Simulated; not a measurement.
# Gd2Ir4, PBE: a self-consistent calculation at fixed positions

Program: an electronic-structure code (development build), plane waves with its own PAW datasets. The cell matches entry 2310173 of the Crystallography Open Database, at 1.040 times its volume per atom.

## Input

Lengths are in Å, energies in eV and positions fractional. Keys for the starting density, mixing and convergence are left out.

```yaml
crystal:
  lattice:
    - [0.0, 3.824024, 3.824024]
    - [3.824024, 0.0, 3.824024]
    - [3.824024, 3.824024, 0.0]
  atoms:
    - { symbol: Gd, position: [0.0, 0.0, 0.0] }
    - { symbol: Gd, position: [0.25, 0.25, 0.25] }
    - { symbol: Ir, position: [0.625, 0.625, 0.625] }
    - { symbol: Ir, position: [0.125, 0.625, 0.625] }
    - { symbol: Ir, position: [0.625, 0.625, 0.125] }
    - { symbol: Ir, position: [0.625, 0.125, 0.625] }
kpoints:
  mp_grid: { grid: [4, 4, 4], shift: [0.0, 0.0, 0.0] }
magnetization:
  spin_polarized: false
scf:
  occupations: { method: fermi_dirac }
  lower_state_search: "off"
hamiltonian:
  pseudopotentials: { kind: paw }
  xc: pbe
basis:
  ecutwfc: 420
```

## Result

- Free energy: -66396.1592 eV per cell, -11066.0265 eV per atom (its zero depends on the PAW datasets)
- Energy extrapolated to zero smearing: -66395.3472 eV per cell
- Valence electrons: 104
- k-points at the start of the run: 8
- Spin: not polarised

Electrons near each atom are the smooth valence density's integral over a sphere (radii in Å: Gd 1.40, Ir 1.40). The spheres may overlap, only waves up to 11 Å⁻¹ are summed, and the values aren't ionic charges.

| Atom | Electrons |
|---|---|
| Gd 1 | 15.92 |
| Gd 2 | 15.92 |
| Ir 3 | 16.02 |
| Ir 4 | 16.02 |
| Ir 5 | 16.02 |
| Ir 6 | 16.02 |

Long-wave Fourier components of the smooth valence density, as its integral over the cell times exp(-iG·r), in electrons:

| h k l | d, Å | Re | Im |
|---|---|---|---|
| 0 0 1 | 4.416 | -4.94 | 4.94 |
| 0 1 0 | 4.416 | -4.94 | 4.94 |
| 1 0 0 | 4.416 | -4.94 | 4.94 |
| 1 1 1 | 4.416 | -4.94 | -4.94 |
| 0 1 -1 | 2.704 | 18.9 | 0.00 |
| 1 0 -1 | 2.704 | 18.9 | 0.00 |
| 1 1 2 | 2.704 | 18.9 | 0.00 |
| 1 2 1 | 2.704 | 18.9 | 0.00 |
| 1 -1 0 | 2.704 | 18.9 | 0.00 |
| 2 1 1 | 2.704 | 18.9 | 0.00 |
| 1 -1 1 | 2.306 | 18.2 | -18.2 |
| 1 -1 -1 | 2.306 | 18.2 | 18.2 |
| 2 2 1 | 2.306 | 18.2 | -18.2 |
| 0 1 2 | 2.306 | 18.2 | 18.2 |

This state isn't known to be the ground state.
